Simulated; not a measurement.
# Y2Be2O8, PBE: a self-consistent calculation at fixed positions

Program: an electronic-structure code (development build), plane waves with its own PAW datasets. The cell is a known structure type with other elements put in, then strained and with its atoms displaced. It was generated, and needn't be a real material.

## Input

Lengths are in Å, energies in eV and positions fractional. Keys for the starting density, mixing and convergence are left out.

```yaml
crystal:
  lattice:
    - [-3.478549, 3.469502, 3.05679]
    - [3.471219, -3.468855, 3.047715]
    - [3.487937, 3.478244, -3.056054]
  atoms:
    - { symbol: "Y", position: [0.008687, 0.994945, 0.033361] }
    - { symbol: "Y", position: [0.749552, 0.251621, 0.494473] }
    - { symbol: Be, position: [0.504798, 0.498675, 0.970429] }
    - { symbol: Be, position: [0.252071, 0.751146, 0.492597] }
    - { symbol: O, position: [0.518427, 0.338353, 0.205151] }
    - { symbol: O, position: [0.098778, 0.406135, 0.339368] }
    - { symbol: O, position: [0.173023, 0.377161, 0.817355] }
    - { symbol: O, position: [0.087566, 0.780267, 0.690992] }
    - { symbol: O, position: [0.262737, 0.934494, 0.321755] }
    - { symbol: O, position: [0.65041, 0.465811, 0.799017] }
    - { symbol: O, position: [0.632742, 0.935336, 0.695382] }
    - { symbol: O, position: [0.65714, 0.836946, 0.166772] }
kpoints:
  mp_grid: { grid: [4, 4, 4], shift: [0.0, 0.0, 0.0] }
magnetization:
  spin_polarized: false
scf:
  occupations: { method: tetrahedron }
  lower_state_search: "off"
hamiltonian:
  pseudopotentials: { kind: paw }
  xc: pbe
basis:
  ecutwfc: 420
```

## Result

- Free energy: -12422.5268 eV per cell, -1035.2106 eV per atom (its zero depends on the PAW datasets)
- Valence electrons: 74
- k-points at the start of the run: 36
- Spin: not polarised

Electrons near each atom are the smooth valence density's integral over a sphere (radii in Å: Y 1.40, Be 1.31, O 0.95). The spheres may overlap, only waves up to 11 Å⁻¹ are summed, and the values aren't ionic charges.

| Atom | Electrons |
|---|---|
| Y 1 | 9.07 |
| Y 2 | 9.12 |
| Be 3 | 4.87 |
| Be 4 | 3.99 |
| O 5 | 5.49 |
| O 6 | 5.57 |
| O 7 | 5.49 |
| O 8 | 5.49 |
| O 9 | 5.64 |
| O 10 | 5.61 |
| O 11 | 5.48 |
| O 12 | 5.56 |

Long-wave Fourier components of the smooth valence density, as its integral over the cell times exp(-iG·r), in electrons:

| h k l | d, Å | Re | Im |
|---|---|---|---|
| 0 0 1 | 4.923 | -1.17 | -0.90 |
| 1 -1 0 | 4.910 | 0.14 | -0.28 |
| 1 0 -1 | 4.595 | 4.75 | -4.12 |
| 1 0 0 | 4.586 | 2.37 | 3.53 |
| 0 1 -1 | 4.585 | 5.60 | 8.97 |
| 0 1 0 | 4.584 | 3.68 | -4.56 |
| 1 -1 -1 | 3.480 | 19.8 | 1.71 |
| 1 -1 1 | 3.474 | 18.6 | -0.48 |
| 1 1 -1 | 3.052 | 3.51 | -0.34 |
| 1 0 -2 | 2.777 | -2.03 | 0.30 |
| 0 1 -2 | 2.773 | -3.25 | 5.83 |
| 2 -1 -1 | 2.772 | -3.25 | -1.87 |
| 0 1 1 | 2.772 | -1.80 | -1.31 |
| 1 0 1 | 2.771 | -3.07 | 2.08 |

This state isn't known to be the ground state.
